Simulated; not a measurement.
# O6Li4Si2, PBEsol: a self-consistent calculation at fixed positions

Program: an electronic-structure code (development build), plane waves with its own PAW datasets. The cell is a slab in vacuum. It was generated, and needn't be a real material.

## Input

Lengths are in Å, energies in eV and positions fractional. Keys for the starting density, mixing and convergence are left out.

```yaml
crystal:
  lattice:
    - [5.218829, 0.0, 0.0]
    - [-2.572877, 6.443262, 0.0]
    - [0.0, 0.0, 19.56285366]
  atoms:
    - { symbol: O, position: [0.514039, 0.403694, 0.45611018] }
    - { symbol: O, position: [0.610354, 0.872437, 0.46532396] }
    - { symbol: O, position: [0.386879, 0.100588, 0.54265985] }
    - { symbol: O, position: [0.996826, 0.653535, 0.54043182] }
    - { symbol: O, position: [0.118255, 0.042483, 0.43449694] }
    - { symbol: O, position: [0.033857, 0.301237, 0.51270176] }
    - { symbol: Li, position: [0.616104, 0.64076, 0.52483137] }
    - { symbol: Li, position: [0.728101, 0.046113, 0.5512415] }
    - { symbol: Li, position: [0.246533, 0.820726, 0.46700553] }
    - { symbol: Li, position: [0.907341, 0.391521, 0.44412805] }
    - { symbol: Si, position: [0.280305, 0.210267, 0.48723154] }
    - { symbol: Si, position: [0.064092, 0.462807, 0.56550306] }
kpoints:
  mp_grid: { grid: [4, 3, 1], shift: [0.0, 0.0, 0.0] }
magnetization:
  spin_polarized: false
scf:
  occupations: { method: fermi_dirac }
  lower_state_search: "off"
hamiltonian:
  pseudopotentials: { kind: paw }
  xc: pbesol
efield:
  axis: 3
  dipole_correction: true
basis:
  ecutwfc: 420
```

## Result

- Free energy: -5421.3110 eV per cell, -451.7759 eV per atom (its zero depends on the PAW datasets)
- Energy extrapolated to zero smearing: -5421.1506 eV per cell
- Valence electrons: 56
- k-points at the start of the run: 7
- Spin: not polarised

Electrons near each atom are the smooth valence density's integral over a sphere (radii in Å: O 0.95, Li 1.40, Si 1.40). The spheres may overlap, only waves up to 11 Å⁻¹ are summed, and the values aren't ionic charges.

| Atom | Electrons |
|---|---|
| O 1 | 5.78 |
| O 2 | 5.39 |
| O 3 | 5.78 |
| O 4 | 5.77 |
| O 5 | 5.71 |
| O 6 | 6.08 |
| Li 7 | 3.19 |
| Li 8 | 3.10 |
| Li 9 | 3.57 |
| Li 10 | 3.40 |
| Si 11 | 8.16 |
| Si 12 | 6.05 |

Long-wave Fourier components of the smooth valence density, as its integral over the cell times exp(-iG·r), in electrons:

| h k l | d, Å | Re | Im |
|---|---|---|---|
| 0 0 1 | 19.563 | -53.2 | -0.80 |
| 0 0 2 | 9.781 | 45.6 | 1.55 |
| 0 0 3 | 6.521 | -34.8 | -2.12 |
| 0 1 0 | 6.443 | 2.38 | -6.20 |
| 0 1 1 | 6.120 | -2.69 | 3.93 |
| 0 1 -1 | 6.120 | -1.68 | 7.71 |
| 0 1 2 | 5.381 | 2.48 | -1.62 |
| 0 1 -2 | 5.381 | 0.67 | -7.93 |
| 0 0 4 | 4.891 | 22.8 | 2.24 |
| 1 0 0 | 4.847 | 2.30 | -4.86 |
| 1 -1 0 | 4.828 | 1.19 | -3.32 |
| 1 0 1 | 4.705 | -2.15 | 5.90 |
| 1 0 -1 | 4.705 | -1.74 | 2.99 |
| 1 -1 1 | 4.687 | -1.09 | -1.00 |

This state isn't known to be the ground state.
